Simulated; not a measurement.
# Ba3P3Na3, r2SCAN with spin-orbit coupling: a self-consistent calculation at fixed positions

Program: an electronic-structure code (development build), plane waves with its own PAW datasets. The cell is strained, with displaced atoms. It was generated, and needn't be a real material.

## Input

Lengths are in Å, energies in eV and positions fractional. Keys for the starting density, mixing and convergence are left out.

```yaml
crystal:
  lattice:
    - [3.754308, 6.687965, 0.151244]
    - [-4.001504, 6.830684, 0.011806]
    - [0.082117, 0.055439, 4.770592]
  atoms:
    - { symbol: Ba, position: [0.573317, 0.445792, 0.481086] }
    - { symbol: Ba, position: [0.373084, 0.993447, 0.515827] }
    - { symbol: Ba, position: [0.983999, 0.574625, 0.528643] }
    - { symbol: P, position: [0.350487, 0.307186, 0.977851] }
    - { symbol: P, position: [0.658385, 0.682063, 0.05593] }
    - { symbol: Na, position: [0.254998, 0.815206, 0.994379] }
    - { symbol: Na, position: [0.779203, 0.95284, 0.086042] }
    - { symbol: Na, position: [0.041878, 0.225822, 0.952953] }
    - { symbol: P, position: [0.007014, 0.007933, 0.546066] }
kpoints:
  mp_grid: { grid: [3, 3, 4], shift: [0.5, 0.5, 0.0] }
magnetization:
  noncollinear: true
  spin_orbit: true
scf:
  occupations: { method: fermi_dirac, width: 0.0126 }
hamiltonian:
  pseudopotentials: { kind: paw_fr }
  xc: r2scan
basis:
  ecutwfc: 500
```

## Result

- Free energy: -24602.2688 eV per cell, -2733.5854 eV per atom (its zero depends on the PAW datasets)
- Energy extrapolated to zero smearing: -24602.2688 eV per cell
- Valence electrons: 72
- k-points at the start of the run: 19
- Spin: spinor wavefunctions, with every site's spin moment under 0.01 μB

Electrons near each atom are the smooth valence density's integral over a sphere (radii in Å: Ba 1.40, P 1.39, Na 1.40). The spheres may overlap, only waves up to 11 Å⁻¹ are summed, and the values aren't ionic charges.

| Atom | Electrons |
|---|---|
| Ba 1 | 7.37 |
| Ba 2 | 7.49 |
| Ba 3 | 7.37 |
| P 4 | 4.34 |
| P 5 | 4.51 |
| Na 6 | 8.40 |
| Na 7 | 8.31 |
| Na 8 | 8.42 |
| P 9 | 4.47 |

Long-wave Fourier components of the smooth valence density, as the integral over the cell of the density times exp(-iG·r), in electrons:

| h k l | d, Å | Re | Im |
|---|---|---|---|
| 0 1 0 | 6.832 | 7.00 | 2.67 |
| 1 1 0 | 6.754 | 0.42 | -7.82 |
| 1 0 0 | 6.615 | 3.89 | -3.67 |
| 0 0 1 | 4.767 | 6.98 | -0.16 |
| 1 2 0 | 3.958 | -0.49 | 2.15 |
| 1 0 1 | 3.948 | 10.9 | 1.73 |
| 0 1 -1 | 3.945 | 5.13 | 2.49 |
| 1 1 1 | 3.941 | 6.87 | -1.04 |
| 0 1 1 | 3.875 | 12.6 | -0.94 |
| 1 -1 0 | 3.874 | 3.93 | 0.38 |
| 1 1 -1 | 3.850 | -2.56 | -0.76 |
| 2 1 0 | 3.832 | -13.7 | -4.26 |
| 1 0 -1 | 3.792 | -1.46 | -5.43 |
| 0 2 0 | 3.416 | 3.50 | 6.01 |

This state isn't known to be the ground state.
